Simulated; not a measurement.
# Co2CrBa, r2SCAN: a self-consistent calculation at fixed positions

Program: an electronic-structure code (development build), plane waves with its own PAW datasets. The cell is a known structure type with other elements put in, then strained and with its atoms displaced. It was generated, and needn't be a real material.

## Input

Lengths are in Å, energies in eV and positions fractional. Keys for the starting density, mixing and convergence are left out.

```yaml
crystal:
  lattice:
    - [-0.036373, 3.243069, 3.163747]
    - [3.177651, -0.007003, 3.134377]
    - [3.179835, 3.215884, -0.009188]
  atoms:
    - { symbol: Co, position: [0.262768, 0.230823, 0.252962] }
    - { symbol: Co, position: [0.766186, 0.736294, 0.744918] }
    - { symbol: Cr, position: [0.998338, 0.01621, 0.00154] }
    - { symbol: Ba, position: [0.500607, 0.507486, 0.498369] }
kpoints:
  mp_grid: { grid: [5, 5, 5], shift: [0.0, 0.0, 0.5] }
magnetization:
  spin_polarized: false
scf:
  occupations: { method: cold, width: 0.0505 }
  lower_state_search: "off"
hamiltonian:
  pseudopotentials: { kind: paw }
  xc: r2scan
basis:
  ecutwfc: 500
```

## Result

- Free energy: -19603.6331 eV per cell, -4900.9083 eV per atom (its zero depends on the PAW datasets)
- Energy extrapolated to zero smearing: -19603.6329 eV per cell
- Valence electrons: 58
- k-points at the start of the run: 63
- Spin: not polarised

Electrons near each atom are the smooth valence density's integral over a sphere (radii in Å: Co 1.39, Cr 1.40, Ba 1.40). The spheres may overlap, only waves up to 11 Å⁻¹ are summed, and the values aren't ionic charges.

| Atom | Electrons |
|---|---|
| Co 1 | 16.64 |
| Co 2 | 16.63 |
| Cr 3 | 13.15 |
| Ba 4 | 7.76 |

Long-wave Fourier components of the smooth valence density, as its integral over the cell times exp(-iG·r), in electrons:

| h k l | d, Å | Re | Im |
|---|---|---|---|
| 1 0 0 | 3.724 | 6.07 | 0.11 |
| 0 0 1 | 3.682 | 5.07 | -0.16 |
| 0 1 0 | 3.678 | 6.20 | -0.81 |
| 1 1 1 | 3.668 | 5.66 | -0.87 |
| 1 0 1 | 3.233 | -12.4 | 2.26 |
| 0 1 1 | 3.197 | -12.4 | -4.13 |
| 1 1 0 | 3.153 | -12.6 | -1.41 |
| 1 -1 0 | 2.285 | 30.0 | -3.21 |
| 2 1 1 | 2.264 | 30.1 | -2.27 |
| 1 1 2 | 2.261 | 30.1 | -0.32 |
| 1 0 -1 | 2.259 | 30.0 | -1.93 |
| 0 1 -1 | 2.250 | 29.9 | 1.27 |
| 1 2 1 | 2.232 | 29.5 | 0.95 |
| 2 0 1 | 1.954 | 5.64 | 0.08 |

This state isn't known to be the ground state.
